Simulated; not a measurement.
# Sn2Pr4, a composed functional: a self-consistent calculation at fixed positions

Program: an electronic-structure code (development build), plane waves with its own PAW datasets. The cell is a known structure type with other elements put in, at an estimated volume. It was generated, and needn't be a real material.

## Input

Lengths are in Å, energies in eV and positions fractional. Keys for the starting density, mixing and convergence are left out.

```yaml
crystal:
  lattice:
    - [2.735062, 4.737263, 0.0]
    - [-2.735062, 4.737263, 0.0]
    - [0.0, 0.0, 6.813439]
  atoms:
    - { symbol: Sn, position: [0.3333, 0.3334, 0.25] }
    - { symbol: Sn, position: [0.6666, 0.6667, 0.75] }
    - { symbol: Pr, position: [0.3333, 0.3334, 0.75] }
    - { symbol: Pr, position: [0.6666, 0.6667, 0.25] }
    - { symbol: Pr, position: [0.0, 0.0, 0.0] }
    - { symbol: Pr, position: [0.0, 0.0, 0.5] }
kpoints:
  mp_grid: { grid: [4, 4, 3], shift: [0.0, 0.0, 0.0] }
magnetization:
  spin_polarized: false
scf:
  occupations: { method: fermi_dirac }
  lower_state_search: standard
hamiltonian:
  pseudopotentials: { kind: paw }
  xc: { exchange: r2scan, correlation: pbe }
basis:
  ecutwfc: 500
```

## Result

- Free energy: -39865.9311 eV per cell, -6644.3218 eV per atom (its zero depends on the PAW datasets)
- Energy extrapolated to zero smearing: -39865.4202 eV per cell
- Valence electrons: 80
- k-points at the start of the run: 26 (the crystal's symmetry wasn't imposed)
- Spin: not polarised

Electrons near each atom are the smooth valence density's integral over a sphere (radii in Å: Sn 1.40, Pr 1.40). The spheres may overlap, only waves up to 11 Å⁻¹ are summed, and the values aren't ionic charges.

| Atom | Electrons |
|---|---|
| Sn 1 | 12.36 |
| Sn 2 | 12.36 |
| Pr 3 | 10.45 |
| Pr 4 | 10.45 |
| Pr 5 | 10.45 |
| Pr 6 | 10.45 |

Long-wave Fourier components of the smooth valence density, as its integral over the cell times exp(-iG·r), in electrons:

| h k l | d, Å | Re | Im |
|---|---|---|---|
| 0 1 0 | 4.737 | -2.14 | 0.01 |
| 1 0 0 | 4.737 | -2.14 | -0.01 |
| 1 1 0 | 4.737 | -2.13 | 0.00 |
| 0 1 1 | 3.889 | -4.21 | 0.00 |
| 0 1 -1 | 3.889 | 4.21 | -0.01 |
| 1 0 1 | 3.889 | -4.21 | -0.01 |
| 1 0 -1 | 3.889 | 4.21 | 0.00 |
| 1 1 1 | 3.889 | 4.21 | 0.01 |
| 1 1 -1 | 3.889 | -4.21 | 0.01 |
| 0 0 2 | 3.407 | -18.4 | -0.02 |
| 0 1 2 | 2.766 | 22.1 | -0.02 |
| 0 1 -2 | 2.766 | 22.1 | 0.01 |
| 1 0 2 | 2.766 | 22.1 | -0.01 |
| 1 0 -2 | 2.766 | 22.1 | 0.02 |

This state isn't known to be the ground state.
